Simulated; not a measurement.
# Cr3S4, r2SCAN: a self-consistent calculation at fixed positions

Program: an electronic-structure code (development build), plane waves with its own PAW datasets. The cell matches entry 9007442 of the Crystallography Open Database, at 0.999 times its volume per atom.

## Input

Lengths are in Å, energies in eV and positions fractional. Keys for the starting density, mixing and convergence are left out.

```yaml
crystal:
  lattice:
    - [-2.99390448, 1.71364197, 5.63289312]
    - [2.69890612, -1.71364197, 5.63289312]
    - [2.99390448, 1.71364197, -5.63289312]
  atoms:
    - { symbol: Cr, position: [0.0, 0.0, 0.0] }
    - { symbol: Cr, position: [0.263, 0.251, 0.988] }
    - { symbol: Cr, position: [0.737, 0.749, 0.012] }
    - { symbol: S, position: [0.3635, 0.7185, 0.355] }
    - { symbol: S, position: [0.6365, 0.2815, 0.645] }
    - { symbol: S, position: [0.876, 0.196, 0.32] }
    - { symbol: S, position: [0.124, 0.804, 0.68] }
kpoints:
  mp_grid: { grid: [6, 4, 6], shift: [0.5, 0.0, 0.5] }
magnetization:
  spin_polarized: true
scf:
  occupations: { method: fermi_dirac, width: 0.1113 }
hamiltonian:
  pseudopotentials: { kind: paw }
  xc: r2scan
basis:
  ecutwfc: 500
```

## Result

- Free energy: -13778.1349 eV per cell, -1968.3050 eV per atom (its zero depends on the PAW datasets)
- Energy extrapolated to zero smearing: -13778.0915 eV per cell
- Valence electrons: 66
- k-points at the start of the run: 72 (the crystal's symmetry wasn't imposed)
- Spin: collinear
- Total spin moment of the cell: about -3.9 μB

Electrons near each atom are the smooth valence density's integral over a sphere (radii in Å: Cr 1.40, S 1.32). The spheres may overlap, only waves up to 11 Å⁻¹ are summed, and the values aren't ionic charges. The spin moments are the program's own, from other spheres that don't overlap.

| Atom | Electrons | Spin moment, μB |
|---|---|---|
| Cr 1 | 13.51 | -2.99 |
| Cr 2 | 13.62 | -2.75 |
| Cr 3 | 13.62 | 2.37 |
| S 4 | 5.62 | 0.02 |
| S 5 | 5.62 | 0.03 |
| S 6 | 5.61 | 0.02 |
| S 7 | 5.61 | 0.00 |

Long-wave Fourier components of the smooth valence density, as its integral over the cell times exp(-iG·r), in electrons:

| h k l | d, Å | Re | Im |
|---|---|---|---|
| 1 1 -1 | 5.633 | -13.1 | 0.01 |
| 1 0 -1 | 5.134 | 8.61 | 0.00 |
| 0 1 0 | 5.027 | 12.9 | -0.01 |
| 0 1 -1 | 3.279 | 8.61 | 0.00 |
| 1 0 0 | 3.279 | 8.61 | 0.00 |
| 2 1 -2 | 3.173 | 13.2 | 0.01 |
| 1 2 -1 | 3.097 | 12.7 | 0.01 |
| 0 0 1 | 2.936 | 22.4 | 0.00 |
| 1 -1 0 | 2.936 | 22.4 | 0.00 |
| 1 -1 -1 | 2.845 | 22.7 | 0.01 |
| 2 2 -2 | 2.816 | 16.7 | -0.01 |
| 1 1 -2 | 2.618 | -14.5 | 0.00 |
| 2 0 -1 | 2.618 | -14.5 | 0.00 |
| 0 2 -1 | 2.589 | -1.28 | 0.00 |

This state isn't known to be the ground state.
